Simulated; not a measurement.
# Br4Be2Cl, revPBE0: a self-consistent calculation at fixed positions

Program: an electronic-structure code (development build), plane waves with its own PAW datasets. The cell is a crystal's, with a point defect. It was generated, and needn't be a real material.

## Input

Lengths are in Å, energies in eV and positions fractional. Keys for the starting density, mixing and convergence are left out.

```yaml
crystal:
  lattice:
    - [-0.047347, 0.142419, 5.594391]
    - [5.6027, 0.080634, -0.047569]
    - [2.900351, 5.455308, -2.687309]
  atoms:
    - { symbol: Br, position: [0.072671, 0.052269, 0.256726] }
    - { symbol: Br, position: [0.858617, 0.947898, 0.761109] }
    - { symbol: Br, position: [0.337862, 0.324097, 0.739093] }
    - { symbol: Br, position: [0.599818, 0.613239, 0.259836] }
    - { symbol: Be, position: [0.207245, 0.953711, 0.021643] }
    - { symbol: Be, position: [0.740959, 0.988172, 0.012583] }
    - { symbol: Cl, position: [0.656473, 0.132579, 0.234108] }
kpoints:
  mp_grid: { grid: [2, 2, 2], shift: [0, 0, 0] }
magnetization:
  spin_polarized: false
scf:
  occupations: { method: cold, width: 0.2902 }
hamiltonian:
  pseudopotentials: { kind: paw }
  xc: revpbe0
basis:
  ecutwfc: 420
```

## Result

The hybrid ran on the mesh above. Its free energy and density were then corrected to a 4×4×4 mesh, by adding the change that a revPBE run showed between the two meshes.

- Free energy: -12424.2411 eV per cell, -1774.8916 eV per atom (its zero depends on the PAW datasets)
- Valence electrons: 39
- k-points at the start of the run: 8
- Spin: not polarised

Electrons near each atom are the smooth valence density's integral over a sphere (radii in Å: Br 1.40, Be 1.31, Cl 1.28). The spheres may overlap, only waves up to 11 Å⁻¹ are summed, and the values aren't ionic charges.

| Atom | Electrons |
|---|---|
| Br 1 | 6.25 |
| Br 2 | 6.26 |
| Br 3 | 6.15 |
| Br 4 | 6.12 |
| Be 5 | 1.91 |
| Be 6 | 2.22 |
| Cl 7 | 6.32 |

Long-wave Fourier components of the smooth valence density, as its integral over the cell times exp(-iG·r), in electrons:

| h k l | d, Å | Re | Im |
|---|---|---|---|
| 0 0 1 | 5.479 | 2.53 | -5.74 |
| 1 0 0 | 5.083 | -1.95 | 4.94 |
| 0 1 1 | 5.046 | 3.92 | -2.00 |
| 0 1 0 | 4.930 | 9.09 | -4.82 |
| 1 0 -1 | 4.880 | -5.22 | -2.07 |
| 1 -1 -1 | 3.992 | 0.46 | -3.88 |
| 1 1 0 | 3.921 | 4.47 | 5.17 |
| 1 1 1 | 3.276 | -7.23 | -3.75 |
| 1 -1 0 | 3.250 | 8.80 | 1.96 |
| 1 -1 -2 | 3.203 | -8.19 | -3.15 |
| 1 0 1 | 3.130 | 4.00 | 2.84 |
| 1 1 -1 | 3.108 | 7.43 | 5.01 |
| 0 1 2 | 3.101 | -4.80 | 3.41 |
| 0 1 -1 | 3.020 | 1.31 | 1.59 |

This state isn't known to be the ground state.
